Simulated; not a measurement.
# La2Tl4As4, r2SCAN0: a self-consistent calculation at fixed positions

Program: an electronic-structure code (development build), plane waves with its own PAW datasets. The cell is a known structure type with other elements put in, at an estimated volume. It was generated, and needn't be a real material.

## Input

Lengths are in Å, energies in eV and positions fractional. Keys for the starting density, mixing and convergence are left out.

```yaml
crystal:
  lattice:
    - [4.234977, 0.0, 0.0]
    - [-2.117489, 3.667599, 0.0]
    - [0.0, 0.0, 18.009349]
  atoms:
    - { symbol: La, position: [0.0, 0.0, 0.5] }
    - { symbol: La, position: [0.0, 0.0, 0.0] }
    - { symbol: Tl, position: [0.6667, 0.3333, 0.32729] }
    - { symbol: Tl, position: [0.3334, 0.6667, 0.82729] }
    - { symbol: Tl, position: [0.6667, 0.3333, 0.17271] }
    - { symbol: Tl, position: [0.3333, 0.6666, 0.67271] }
    - { symbol: As, position: [0.3333, 0.6667, 0.39253] }
    - { symbol: As, position: [0.6666, 0.3333, 0.89253] }
    - { symbol: As, position: [0.3333, 0.6667, 0.10747] }
    - { symbol: As, position: [0.6667, 0.3334, 0.60747] }
kpoints:
  mp_grid: { grid: [3, 3, 1], shift: [0, 0, 0] }
magnetization:
  spin_polarized: false
scf:
  occupations: { method: gaussian, width: 0.0436 }
hamiltonian:
  pseudopotentials: { kind: paw }
  xc: r2scan0
basis:
  ecutwfc: 500
```

## Result

The hybrid ran on the mesh above. Its free energy and density were then corrected to a 5×5×1 mesh, by adding the change that an r2SCAN run showed between the two meshes.

- Free energy: -77813.0390 eV per cell, -7781.3039 eV per atom (its zero depends on the PAW datasets)
- Valence electrons: 134
- k-points at the start of the run: 4
- Spin: not polarised

Electrons near each atom are the smooth valence density's integral over a sphere (radii in Å: La 1.40, Tl 1.40, As 1.40). The spheres may overlap, only waves up to 11 Å⁻¹ are summed, and the values aren't ionic charges.

| Atom | Electrons |
|---|---|
| La 1 | 8.13 |
| La 2 | 8.13 |
| Tl 3 | 11.41 |
| Tl 4 | 11.41 |
| Tl 5 | 11.41 |
| Tl 6 | 11.41 |
| As 7 | 14.21 |
| As 8 | 14.21 |
| As 9 | 14.21 |
| As 10 | 14.21 |

Long-wave Fourier components of the smooth valence density, as its integral over the cell times exp(-iG·r), in electrons:

| h k l | d, Å | Re | Im |
|---|---|---|---|
| 0 0 2 | 9.005 | 4.58 | 0.00 |
| 0 0 4 | 4.502 | -45.3 | 0.00 |
| 0 1 0 | 3.668 | -29.0 | 0.00 |
| 1 0 0 | 3.668 | -29.0 | 0.00 |
| 1 -1 0 | 3.668 | -29.1 | 0.00 |
| 0 1 1 | 3.594 | -0.79 | -0.01 |
| 0 1 -1 | 3.594 | 0.80 | 0.01 |
| 1 0 1 | 3.594 | 0.79 | -0.01 |
| 1 0 -1 | 3.594 | -0.80 | 0.01 |
| 1 -1 1 | 3.594 | -0.79 | 0.02 |
| 1 -1 -1 | 3.594 | 0.79 | -0.02 |
| 0 1 2 | 3.397 | 13.6 | 0.01 |
| 0 1 -2 | 3.397 | 13.6 | -0.01 |
| 1 0 2 | 3.397 | 13.6 | -0.01 |

This state isn't known to be the ground state.
